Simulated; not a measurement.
# AuNaCr4O8, PBE +U: a self-consistent calculation at fixed positions

Program: an electronic-structure code (development build), plane waves with its own PAW datasets. The cell is a known structure type with other elements put in, then strained and with its atoms displaced. It was generated, and needn't be a real material.

## Input

Lengths are in Å, energies in eV and positions fractional. Keys for the starting density, mixing and convergence are left out.

```yaml
crystal:
  lattice:
    - [0.088458, 5.04928, 0.044872]
    - [5.075451, 0.088458, 0.143302]
    - [2.396261, 2.510723, -6.34225]
  atoms:
    - { symbol: Au, position: [0.994689, 0.998855, 0.988423], spin: 0.0 }
    - { symbol: Na, position: [0.502342, 0.495798, 0.009758], spin: 0.0 }
    - { symbol: Cr, position: [0.602072, 0.130382, 0.767701], spin: 3.0 }
    - { symbol: Cr, position: [0.121036, 0.615043, 0.757502], spin: 3.0 }
    - { symbol: Cr, position: [0.376361, 0.886629, 0.228515], spin: -3.0 }
    - { symbol: Cr, position: [0.900174, 0.38379, 0.241857], spin: -3.0 }
    - { symbol: O, position: [0.360461, 0.363272, 0.291375], spin: 0.0 }
    - { symbol: O, position: [0.661854, 0.655433, 0.690534], spin: 0.0 }
    - { symbol: O, position: [0.252137, 0.255379, 0.484298], spin: 0.0 }
    - { symbol: O, position: [0.731213, 0.72875, 0.515723], spin: 0.0 }
    - { symbol: O, position: [0.226783, 0.225892, 0.001391], spin: 0.0 }
    - { symbol: O, position: [0.238828, 0.760753, 0.997615], spin: 0.0 }
    - { symbol: O, position: [0.733915, 0.765402, 0.006491], spin: 0.0 }
    - { symbol: O, position: [0.763585, 0.239167, 0.000132], spin: 0.0 }
kpoints:
  mp_grid: { grid: [4, 4, 3], shift: [0.0, 0.0, 0.5] }
magnetization:
  spin_polarized: true
scf:
  occupations: { method: gaussian, width: 0.0319 }
hamiltonian:
  pseudopotentials: { kind: paw }
  xc: pbe
  hubbard:
    projectors: all-electron-ortho-atomic
    sites: [{ species: Cr, l: d, u_eff: 2.24 }]
basis:
  ecutwfc: 420
```

## Result

- Free energy: -32654.3477 eV per cell, -2332.4534 eV per atom (its zero depends on the PAW datasets)
- Energy extrapolated to zero smearing: -32654.3464 eV per cell
- Valence electrons: 132
- k-points at the start of the run: 26
- Spin: collinear
- Total spin moment of the cell: about -16.0 μB

Electrons near each atom are the smooth valence density's integral over a sphere (radii in Å: Au 1.40, Na 1.40, Cr 1.40, O 0.95). The spheres may overlap, only waves up to 11 Å⁻¹ are summed, and the values aren't ionic charges. The spin moments are the program's own, from other spheres that don't overlap.

| Atom | Electrons | Spin moment, μB |
|---|---|---|
| Au 1 | 20.89 | 0.07 |
| Na 2 | 10.86 | 0.00 |
| Cr 3 | 12.93 | -3.57 |
| Cr 4 | 12.86 | -3.74 |
| Cr 5 | 12.95 | -3.48 |
| Cr 6 | 12.85 | -3.65 |
| O 7 | 6.05 | 0.20 |
| O 8 | 6.38 | 0.25 |
| O 9 | 5.94 | 0.15 |
| O 10 | 6.33 | 0.22 |
| O 11 | 5.97 | 0.07 |
| O 12 | 6.01 | 0.10 |
| O 13 | 5.95 | 0.07 |
| O 14 | 6.07 | 0.08 |

Long-wave Fourier components of the smooth valence density, as its integral over the cell times exp(-iG·r), in electrons:

| h k l | d, Å | Re | Im |
|---|---|---|---|
| 0 0 1 | 6.428 | 37.5 | 0.33 |
| 0 1 0 | 4.808 | 1.58 | -0.76 |
| 1 0 0 | 4.724 | 1.85 | -1.42 |
| 1 0 1 | 4.671 | 0.65 | 0.06 |
| 0 1 1 | 4.626 | 5.04 | 0.79 |
| 1 1 1 | 3.638 | -1.83 | 0.93 |
| 1 -1 0 | 3.516 | -1.81 | -0.06 |
| 0 1 -1 | 3.367 | 18.0 | -1.48 |
| 1 0 -1 | 3.293 | 15.0 | -0.38 |
| 1 0 2 | 3.240 | 13.5 | 5.48 |
| 1 1 0 | 3.240 | 3.04 | -1.27 |
| 0 0 2 | 3.214 | 0.66 | -0.71 |
| 0 1 2 | 3.184 | 19.3 | 3.38 |
| 1 -1 1 | 3.122 | 5.76 | 0.79 |

This state isn't known to be the ground state.
